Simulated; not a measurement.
# H3LiTb, a composed functional: a self-consistent calculation at fixed positions

Program: an electronic-structure code (development build), plane waves with its own PAW datasets. The cell is a known structure type with other elements put in, at an estimated volume. It was generated, and needn't be a real material.

## Input

Lengths are in Å, energies in eV and positions fractional. Keys for the starting density, mixing and convergence are left out.

```yaml
crystal:
  lattice:
    - [3.694647, 0.0, 0.0]
    - [0.0, 3.694647, 0.0]
    - [0.0, 0.0, 3.694647]
  atoms:
    - { symbol: H, position: [0.5, 0.0, 0.0] }
    - { symbol: H, position: [0.0, 0.5, 0.0] }
    - { symbol: H, position: [0.0, 0.0, 0.5] }
    - { symbol: Li, position: [0.0, 0.0, 0.0] }
    - { symbol: Tb, position: [0.5, 0.5, 0.5], spin: 4.2 }
  symmetry: { detect: false, time_reversal: true }
kpoints:
  mp_grid: { grid: [3, 3, 3], shift: [0, 0, 0] }
magnetization:
  spin_polarized: true
scf:
  occupations: { method: fermi_dirac }
hamiltonian:
  pseudopotentials: { kind: paw }
  xc:
    exchange: pbe
    correlation: pbe
    exx: { coeff: 0.475, omega: 0.179 }
basis:
  ecutwfc: 420
```

## Result

The hybrid ran on the mesh above. Its free energy and density were then corrected to a 5×5×5 mesh, by adding the change that a PBE run showed between the two meshes.

- Free energy: -10202.2031 eV per cell, -2040.4406 eV per atom (its zero depends on the PAW datasets)
- Valence electrons: 25
- k-points at the start of the run: 14
- Spin: collinear
- Total spin moment of the cell: about 6.3 μB

Electrons near each atom are the smooth valence density's integral over a sphere (radii in Å: H 0.66, Li 1.40, Tb 1.40). The spheres may overlap, only waves up to 11 Å⁻¹ are summed, and the values aren't ionic charges. The spin moments are the program's own, from other spheres that don't overlap.

| Atom | Electrons | Spin moment, μB |
|---|---|---|
| H 1 | 0.65 | 0.00 |
| H 2 | 0.65 | 0.00 |
| H 3 | 0.65 | 0.00 |
| Li 4 | 3.25 | 0.00 |
| Tb 5 | 16.56 | 6.12 |

Long-wave Fourier components of the smooth valence density, as its integral over the cell times exp(-iG·r), in electrons:

| h k l | d, Å | Re | Im |
|---|---|---|---|
| 0 0 1 | 3.695 | -10.2 | 0.00 |
| 0 1 0 | 3.695 | -10.2 | 0.00 |
| 1 0 0 | 3.695 | -10.3 | 0.00 |
| 0 1 1 | 2.612 | 11.2 | 0.00 |
| 0 1 -1 | 2.612 | 11.2 | 0.00 |
| 1 0 1 | 2.612 | 11.2 | 0.00 |
| 1 0 -1 | 2.612 | 11.2 | 0.00 |
| 1 1 0 | 2.612 | 11.2 | 0.00 |
| 1 -1 0 | 2.612 | 11.2 | 0.00 |
| 1 1 1 | 2.133 | -8.20 | 0.00 |
| 1 1 -1 | 2.133 | -8.20 | 0.00 |
| 1 -1 1 | 2.133 | -8.20 | 0.00 |
| 1 -1 -1 | 2.133 | -8.20 | 0.00 |
| 0 0 2 | 1.847 | 9.51 | 0.00 |

This state isn't known to be the ground state. An open f shell has many self-consistent states, and a run often ends in a higher one.
